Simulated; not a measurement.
# BaP2Zn2, BLYP: a self-consistent calculation at fixed positions

Program: an electronic-structure code (development build), plane waves with its own PAW datasets. The cell is strained, with displaced atoms. It was generated, and needn't be a real material.

## Input

Lengths are in Å, energies in eV and positions fractional. Keys for the starting density, mixing and convergence are left out.

```yaml
crystal:
  lattice:
    - [0.020194, 4.14207, -0.015248]
    - [4.174076, 0.020194, 0.011223]
    - [2.078665, 2.106225, -6.809677]
  atoms:
    - { symbol: Ba, position: [0.012393, 0.976709, 0.989442] }
    - { symbol: P, position: [0.419985, 0.386972, 0.24891] }
    - { symbol: P, position: [0.688817, 0.648385, 0.726937] }
    - { symbol: Zn, position: [0.704059, 0.260374, 0.524308] }
    - { symbol: Zn, position: [0.282574, 0.747986, 0.490035] }
kpoints:
  mp_grid: { grid: [5, 5, 3], shift: [0.5, 0.0, 0.5] }
magnetization:
  spin_polarized: false
scf:
  occupations: { method: gaussian, width: 0.1178 }
  lower_state_search: "off"
hamiltonian:
  pseudopotentials: { kind: paw }
  xc: blyp
basis:
  ecutwfc: 420
```

## Result

- Free energy: -14147.6867 eV per cell, -2829.5373 eV per atom (its zero depends on the PAW datasets)
- Energy extrapolated to zero smearing: -14147.6867 eV per cell
- Valence electrons: 44
- k-points at the start of the run: 38
- Spin: not polarised

Electrons near each atom are the smooth valence density's integral over a sphere (radii in Å: Ba 1.40, P 1.39, Zn 1.40). The spheres may overlap, only waves up to 11 Å⁻¹ are summed, and the values aren't ionic charges.

| Atom | Electrons |
|---|---|
| Ba 1 | 7.34 |
| P 2 | 4.40 |
| P 3 | 4.50 |
| Zn 4 | 11.19 |
| Zn 5 | 11.16 |

Long-wave Fourier components of the smooth valence density, as its integral over the cell times exp(-iG·r), in electrons:

| h k l | d, Å | Re | Im |
|---|---|---|---|
| 0 0 1 | 6.808 | -14.7 | 1.40 |
| 0 1 0 | 3.997 | 0.31 | 1.24 |
| 0 1 1 | 3.985 | 3.76 | 1.06 |
| 1 0 1 | 3.971 | 3.83 | 1.05 |
| 1 0 0 | 3.954 | -3.23 | 0.73 |
| 0 0 2 | 3.404 | 17.0 | -1.73 |
| 0 1 -1 | 3.080 | 5.37 | -0.30 |
| 1 0 2 | 3.071 | 5.92 | -0.34 |
| 0 1 2 | 3.064 | 2.14 | 1.61 |
| 1 0 -1 | 3.048 | 12.1 | -1.16 |
| 1 1 1 | 2.954 | -10.1 | -0.42 |
| 1 -1 0 | 2.926 | -9.39 | -2.63 |
| 1 1 2 | 2.712 | 18.5 | -0.58 |
| 1 1 0 | 2.709 | 18.1 | 0.50 |

This state isn't known to be the ground state.
